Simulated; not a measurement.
# Nd2Ge6Cr2, PBE: a self-consistent calculation at fixed positions

Program: an electronic-structure code (development build), plane waves with its own PAW datasets. The cell is strained, with displaced atoms. It was generated, and needn't be a real material.

## Input

Lengths are in Å, energies in eV and positions fractional. Keys for the starting density, mixing and convergence are left out.

```yaml
crystal:
  lattice:
    - [6.192158, -0.094615, -0.029744]
    - [-3.178018, 5.559102, -0.085194]
    - [-0.027632, -0.107342, 5.72462]
  atoms:
    - { symbol: Nd, position: [0.317815, 0.697196, 0.748179] }
    - { symbol: Nd, position: [0.703667, 0.366568, 0.267203] }
    - { symbol: Ge, position: [0.189081, 0.425138, 0.193507] }
    - { symbol: Ge, position: [0.826991, 0.218806, 0.751473] }
    - { symbol: Ge, position: [0.575393, 0.782221, 0.268454] }
    - { symbol: Ge, position: [0.799344, 0.568466, 0.760124] }
    - { symbol: Ge, position: [0.194675, 0.832718, 0.255679] }
    - { symbol: Ge, position: [0.401041, 0.191045, 0.743052] }
    - { symbol: Cr, position: [0.021498, 0.003841, 0.015465] }
    - { symbol: Cr, position: [0.979985, 0.961733, 0.523587] }
kpoints:
  mp_grid: { grid: [4, 3, 3], shift: [0.5, 0.5, 0.5] }
magnetization:
  spin_polarized: false
scf:
  occupations: { method: fermi_dirac }
  lower_state_search: "off"
hamiltonian:
  pseudopotentials: { kind: paw }
  xc: pbe
basis:
  ecutwfc: 420
```

## Result

- Free energy: -47186.3110 eV per cell, -4718.6311 eV per atom (its zero depends on the PAW datasets)
- Energy extrapolated to zero smearing: -47185.6790 eV per cell
- Valence electrons: 140
- k-points at the start of the run: 18
- Spin: not polarised

Electrons near each atom are the smooth valence density's integral over a sphere (radii in Å: Nd 1.40, Ge 1.40, Cr 1.40). The spheres may overlap, only waves up to 11 Å⁻¹ are summed, and the values aren't ionic charges.

| Atom | Electrons |
|---|---|
| Nd 1 | 11.59 |
| Nd 2 | 11.58 |
| Ge 3 | 13.13 |
| Ge 4 | 13.13 |
| Ge 5 | 13.11 |
| Ge 6 | 13.23 |
| Ge 7 | 13.23 |
| Ge 8 | 13.13 |
| Cr 9 | 13.32 |
| Cr 10 | 13.35 |

Long-wave Fourier components of the smooth valence density, as its integral over the cell times exp(-iG·r), in electrons:

| h k l | d, Å | Re | Im |
|---|---|---|---|
| 0 0 1 | 5.721 | 1.55 | 1.51 |
| 0 1 0 | 5.507 | 6.73 | 3.61 |
| 1 -1 0 | 5.468 | 2.28 | -6.27 |
| 1 0 0 | 5.327 | 14.1 | -1.53 |
| 0 1 -1 | 4.043 | -20.8 | -6.21 |
| 1 -1 1 | 3.971 | 14.7 | 0.96 |
| 1 0 -1 | 3.952 | 16.5 | -7.49 |
| 1 -1 -1 | 3.935 | -13.2 | 6.02 |
| 0 1 1 | 3.896 | 13.5 | -3.79 |
| 1 0 1 | 3.848 | -9.67 | -5.26 |
| 1 -2 0 | 3.201 | 23.9 | -6.10 |
| 1 1 0 | 3.116 | 22.0 | -9.30 |
| 2 -1 0 | 3.095 | 18.2 | -1.84 |
| 0 0 2 | 2.861 | -48.1 | -6.03 |

This state isn't known to be the ground state.
